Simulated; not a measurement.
# CrAlF4, revPBE +U: a self-consistent calculation at fixed positions

Program: an electronic-structure code (development build), plane waves with its own PAW datasets. The cell is a known structure type with other elements put in, then strained and with its atoms displaced. It was generated, and needn't be a real material.

## Input

Lengths are in Å, energies in eV and positions fractional. Keys for the starting density, mixing and convergence are left out.

```yaml
crystal:
  lattice:
    - [3.443694, -0.00227, 0.030159]
    - [-0.00227, 3.378582, -0.007005]
    - [0.053007, -0.012311, 6.037247]
  atoms:
    - { symbol: Cr, position: [0.500675, 0.505197, 0.509758] }
    - { symbol: Al, position: [0.997963, 0.004364, 0.998441] }
    - { symbol: F, position: [0.488967, 0.005317, 0.00929] }
    - { symbol: F, position: [0.004943, 0.491612, 0.999225] }
    - { symbol: F, position: [0.999623, 0.983024, 0.271249] }
    - { symbol: F, position: [0.008438, 0.004372, 0.724718] }
kpoints:
  mp_grid: { grid: [5, 5, 3], shift: [0.0, 0.0, 0.0] }
magnetization:
  spin_polarized: false
scf:
  occupations: { method: fermi_dirac }
  lower_state_search: "off"
hamiltonian:
  pseudopotentials: { kind: paw }
  xc: revpbe
  hubbard:
    projectors: all-electron-ortho-atomic
    sites: [{ species: Cr, l: d, u_eff: 5.14 }]
basis:
  ecutwfc: 420
```

## Result

- Free energy: -7157.1240 eV per cell, -1192.8540 eV per atom (its zero depends on the PAW datasets)
- Energy extrapolated to zero smearing: -7157.0636 eV per cell
- Valence electrons: 45
- k-points at the start of the run: 38
- Spin: not polarised

Electrons near each atom are the smooth valence density's integral over a sphere (radii in Å: Cr 1.40, Al 1.40, F 0.96). The spheres may overlap, only waves up to 11 Å⁻¹ are summed, and the values aren't ionic charges.

| Atom | Electrons |
|---|---|
| Cr 1 | 12.48 |
| Al 2 | 7.37 |
| F 3 | 6.92 |
| F 4 | 6.94 |
| F 5 | 6.82 |
| F 6 | 6.81 |

Eigenvalues of the Hubbard occupation matrices (for one spin):

- Cr 1 3d: 0.02 0.02 0.27 0.99 1.00

Long-wave Fourier components of the smooth valence density, as its integral over the cell times exp(-iG·r), in electrons:

| h k l | d, Å | Re | Im |
|---|---|---|---|
| 0 0 1 | 6.037 | 0.92 | 0.37 |
| 1 0 0 | 3.443 | 2.37 | -0.84 |
| 0 1 0 | 3.379 | 2.35 | 0.26 |
| 0 0 2 | 3.018 | 10.3 | -2.00 |
| 1 0 1 | 3.014 | 8.48 | -0.82 |
| 1 0 -1 | 2.969 | 7.82 | -0.29 |
| 0 1 -1 | 2.953 | 7.33 | 0.07 |
| 0 1 1 | 2.943 | 8.69 | -1.76 |
| 1 -1 0 | 2.413 | 8.09 | -0.47 |
| 1 1 0 | 2.410 | 7.98 | -0.46 |
| 1 0 2 | 2.290 | -16.4 | 1.09 |
| 0 1 -2 | 2.256 | -16.0 | -0.64 |
| 1 -1 1 | 2.252 | -18.2 | 0.49 |
| 1 0 -2 | 2.250 | -16.0 | -1.50 |

This state isn't known to be the ground state.
